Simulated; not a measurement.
# W2Ta2N2, PBE +U: a self-consistent calculation at fixed positions

Program: an electronic-structure code (development build), plane waves with its own PAW datasets. The cell is a known structure type with other elements put in, then strained and with its atoms displaced. It was generated, and needn't be a real material.

## Input

Lengths are in Å, energies in eV and positions fractional. Keys for the starting density, mixing and convergence are left out.

```yaml
crystal:
  lattice:
    - [3.038634, -0.019991, -0.027215]
    - [-0.019991, 3.127515, -0.076361]
    - [-0.0689, -0.19332, 7.413316]
  atoms:
    - { symbol: W, position: [0.982544, 0.520047, 0.893434], spin: 1, spin_axis: [-0.26186, -0.52622, 0.80903] }
    - { symbol: W, position: [0.511469, 0.92205, 0.100381], spin: 1, spin_axis: [-0.73814, -0.44795, -0.50448] }
    - { symbol: Ta, position: [0.999666, 0.49036, 0.325311] }
    - { symbol: Ta, position: [0.499551, 0.036214, 0.6746] }
    - { symbol: "N", position: [0.995301, 0.475497, 0.609642] }
    - { symbol: "N", position: [0.47803, 0.025958, 0.360896] }
kpoints:
  mp_grid: { grid: [6, 6, 3], shift: [0.5, 0.5, 0.0] }
magnetization:
  noncollinear: true
  spin_orbit: false
scf:
  occupations: { method: fermi_dirac, width: 0.1049 }
hamiltonian:
  pseudopotentials: { kind: paw }
  xc: pbe
  hubbard:
    projectors: all-electron-ortho-atomic
    sites: [{ species: W, l: d, u_eff: 1.41 }]
basis:
  ecutwfc: 420
```

## Result

- Free energy: -41400.6082 eV per cell, -6900.1014 eV per atom (its zero depends on the PAW datasets)
- Energy extrapolated to zero smearing: -41400.5739 eV per cell
- Valence electrons: 64
- k-points at the start of the run: 108
- Spin: spinor wavefunctions, with every site's spin moment under 0.01 μB

Electrons near each atom are the smooth valence density's integral over a sphere (radii in Å: W 1.40, Ta 1.40, N 1.02). The spheres may overlap, only waves up to 11 Å⁻¹ are summed, and the values aren't ionic charges.

| Atom | Electrons |
|---|---|
| W 1 | 13.19 |
| W 2 | 13.31 |
| Ta 3 | 11.83 |
| Ta 4 | 11.71 |
| N 5 | 5.17 |
| N 6 | 5.24 |

Eigenvalues of the Hubbard occupation matrices (spin and orbital together):

- W 1 5d: 0.40 0.40 0.43 0.43 0.51 0.51 0.58 0.58 0.64 0.64
- W 2 5d: 0.42 0.43 0.44 0.44 0.54 0.54 0.56 0.56 0.58 0.58

Long-wave Fourier components of the smooth valence density, as its integral over the cell times exp(-iG·r), in electrons:

| h k l | d, Å | Re | Im |
|---|---|---|---|
| 0 0 1 | 7.405 | 2.90 | -0.24 |
| 0 0 2 | 3.703 | -4.59 | 0.20 |
| 0 1 0 | 3.124 | -1.05 | 1.51 |
| 1 0 0 | 3.038 | 0.03 | 1.01 |
| 0 1 -1 | 2.932 | -2.30 | 6.56 |
| 1 0 -1 | 2.829 | -0.07 | -0.59 |
| 0 1 1 | 2.828 | 2.27 | 3.44 |
| 1 0 1 | 2.792 | -1.17 | 3.03 |
| 0 0 3 | 2.469 | 9.28 | 0.80 |
| 0 1 -2 | 2.450 | -1.94 | 14.5 |
| 1 0 -2 | 2.370 | 0.36 | -12.3 |
| 0 1 2 | 2.330 | 0.44 | -9.84 |
| 1 0 2 | 2.327 | 0.83 | 12.5 |
| 1 -1 0 | 2.193 | -21.4 | 0.26 |

This state isn't known to be the ground state.
